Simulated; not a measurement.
# BaGd2CoO5, PBE +U: a self-consistent calculation at fixed positions

Program: an electronic-structure code (development build), plane waves with its own PAW datasets. The cell is strained, with displaced atoms. It was generated, and needn't be a real material.

## Input

Lengths are in Å, energies in eV and positions fractional. Keys for the starting density, mixing and convergence are left out.

```yaml
crystal:
  lattice:
    - [0.026751, 5.960265, 0.12016]
    - [3.756143, 0.01721, -0.087397]
    - [2.026136, 2.869603, -6.029281]
  atoms:
    - { symbol: Ba, position: [0.02363, 0.944998, 0.000574] }
    - { symbol: Gd, position: [0.750684, 0.261135, 0.565176] }
    - { symbol: Gd, position: [0.318596, 0.73984, 0.430241] }
    - { symbol: Co, position: [0.516945, 0.559335, 0.968756] }
    - { symbol: O, position: [0.485003, 0.999676, 0.998678] }
    - { symbol: O, position: [0.101747, 0.333689, 0.285999] }
    - { symbol: O, position: [0.597539, 0.360706, 0.270114] }
    - { symbol: O, position: [0.887325, 0.619534, 0.670905] }
    - { symbol: O, position: [0.40139, 0.699658, 0.688957] }
kpoints:
  mp_grid: { grid: [4, 5, 3], shift: [0.5, 0.5, 0.0] }
magnetization:
  spin_polarized: true
scf:
  occupations: { method: methfessel_paxton, width: 0.1102 }
hamiltonian:
  pseudopotentials: { kind: paw }
  xc: pbe
  hubbard:
    projectors: all-electron-ortho-atomic
    sites:
      - { species: Co, l: d, u_eff: 5.96 }
      - { species: Gd, l: f, u_eff: 2.9 }
basis:
  ecutwfc: 420
```

## Result

- Free energy: -32585.0407 eV per cell, -3620.5601 eV per atom (its zero depends on the PAW datasets)
- Energy extrapolated to zero smearing: -32585.0407 eV per cell
- Valence electrons: 93
- k-points at the start of the run: 30
- Spin: collinear
- Total spin moment of the cell: about 3.0 μB

Electrons near each atom are the smooth valence density's integral over a sphere (radii in Å: Ba 1.40, Gd 1.40, Co 1.39, O 0.95). The spheres may overlap, only waves up to 11 Å⁻¹ are summed, and the values aren't ionic charges. The spin moments are the program's own, from other spheres that don't overlap.

| Atom | Electrons | Spin moment, μB |
|---|---|---|
| Ba 1 | 7.37 | 0.00 |
| Gd 2 | 15.99 | 6.69 |
| Gd 3 | 15.91 | -6.67 |
| Co 4 | 16.88 | 2.35 |
| O 5 | 5.78 | 0.07 |
| O 6 | 5.64 | 0.02 |
| O 7 | 5.62 | 0.05 |
| O 8 | 5.72 | 0.02 |
| O 9 | 5.71 | 0.04 |

Long-wave Fourier components of the smooth valence density, as its integral over the cell times exp(-iG·r), in electrons:

| h k l | d, Å | Re | Im |
|---|---|---|---|
| 0 0 1 | 6.037 | -6.35 | 1.63 |
| 1 0 0 | 5.429 | -20.4 | 1.67 |
| 1 0 1 | 5.259 | -20.9 | -2.26 |
| 0 1 1 | 3.631 | -4.83 | 3.15 |
| 0 1 0 | 3.538 | -15.8 | 6.39 |
| 1 0 -1 | 3.399 | -0.32 | -0.09 |
| 1 0 2 | 3.274 | 2.25 | -6.70 |
| 1 1 1 | 3.190 | -6.43 | 1.25 |
| 1 -1 0 | 3.160 | -10.8 | 5.40 |
| 0 0 2 | 3.019 | 19.1 | 1.38 |
| 2 0 1 | 2.978 | 21.2 | -11.8 |
| 1 -1 -1 | 2.872 | 26.2 | -1.87 |
| 1 1 2 | 2.841 | 23.9 | -1.05 |
| 0 1 2 | 2.810 | -4.99 | 4.47 |

A later search on this cell and these settings reached a state 3.3 meV per atom lower, so the state above isn't the ground state.
